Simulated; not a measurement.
# Se4Cs2Pt3, a composed functional: a self-consistent calculation at fixed positions

Program: an electronic-structure code (development build), plane waves with its own PAW datasets. The cell is a known structure type with other elements put in, then strained and with its atoms displaced. It was generated, and needn't be a real material.

## Input

Lengths are in Å, energies in eV and positions fractional. Keys for the starting density, mixing and convergence are left out.

```yaml
crystal:
  lattice:
    - [3.103675, 0.014587, 5.536794]
    - [3.168983, -7.236129, -0.057128]
    - [3.333776, 0.02994, -5.671304]
  atoms:
    - { symbol: Se, position: [0.511782, 0.215105, 0.175576] }
    - { symbol: Se, position: [0.24086, 0.217798, 0.559667] }
    - { symbol: Se, position: [0.473012, 0.798225, 0.813555] }
    - { symbol: Se, position: [0.779902, 0.790596, 0.434974] }
    - { symbol: Cs, position: [0.170394, 0.661811, 0.176782] }
    - { symbol: Cs, position: [0.850526, 0.300907, 0.832508] }
    - { symbol: Pt, position: [0.520203, 0.002751, 0.524717] }
    - { symbol: Pt, position: [0.016282, 0.994477, 0.501965] }
    - { symbol: Pt, position: [0.475726, 0.010146, 0.969921] }
kpoints:
  mp_grid: { grid: [4, 3, 4], shift: [0.5, 0.5, 0.0] }
magnetization:
  spin_polarized: false
scf:
  occupations: { method: fermi_dirac }
  lower_state_search: "off"
hamiltonian:
  pseudopotentials: { kind: paw }
  xc:
    exchange: { pbe: { weight: 1.0, kappa: 0.762, mu: 0.1998 } }
    correlation: { pbe: { weight: 1.0, beta: 0.0787 } }
basis:
  ecutwfc: 420
```

## Result

- Free energy: -70568.3928 eV per cell, -7840.9325 eV per atom (its zero depends on the PAW datasets)
- Energy extrapolated to zero smearing: -70568.3904 eV per cell
- Valence electrons: 136
- k-points at the start of the run: 24
- Spin: not polarised

Electrons near each atom are the smooth valence density's integral over a sphere (radii in Å: Se 1.40, Cs 1.40, Pt 1.40). The spheres may overlap, only waves up to 11 Å⁻¹ are summed, and the values aren't ionic charges.

| Atom | Electrons |
|---|---|
| Se 1 | 15.27 |
| Se 2 | 15.45 |
| Se 3 | 15.65 |
| Se 4 | 15.22 |
| Cs 5 | 6.69 |
| Cs 6 | 6.68 |
| Pt 7 | 17.18 |
| Pt 8 | 17.11 |
| Pt 9 | 17.58 |

Long-wave Fourier components of the smooth valence density, as its integral over the cell times exp(-iG·r), in electrons:

| h k l | d, Å | Re | Im |
|---|---|---|---|
| 0 1 0 | 7.258 | 57.6 | -2.00 |
| 1 0 -1 | 5.600 | -31.6 | 2.82 |
| 0 0 1 | 5.314 | -23.6 | 5.16 |
| 0 1 1 | 5.266 | -24.7 | 4.87 |
| 1 0 0 | 5.146 | -32.4 | -3.85 |
| 1 1 0 | 5.110 | -38.0 | 2.52 |
| 1 1 -1 | 4.439 | -24.9 | 0.56 |
| 1 -1 -1 | 4.429 | -24.6 | 5.00 |
| 0 1 -1 | 3.708 | -11.5 | -8.08 |
| 0 2 1 | 3.660 | -15.9 | 0.94 |
| 1 -1 0 | 3.647 | -5.29 | -3.36 |
| 0 2 0 | 3.629 | -10.0 | 0.55 |
| 1 2 0 | 3.609 | -11.1 | 0.65 |
| 1 1 1 | 3.216 | 36.7 | -6.43 |

This state isn't known to be the ground state.
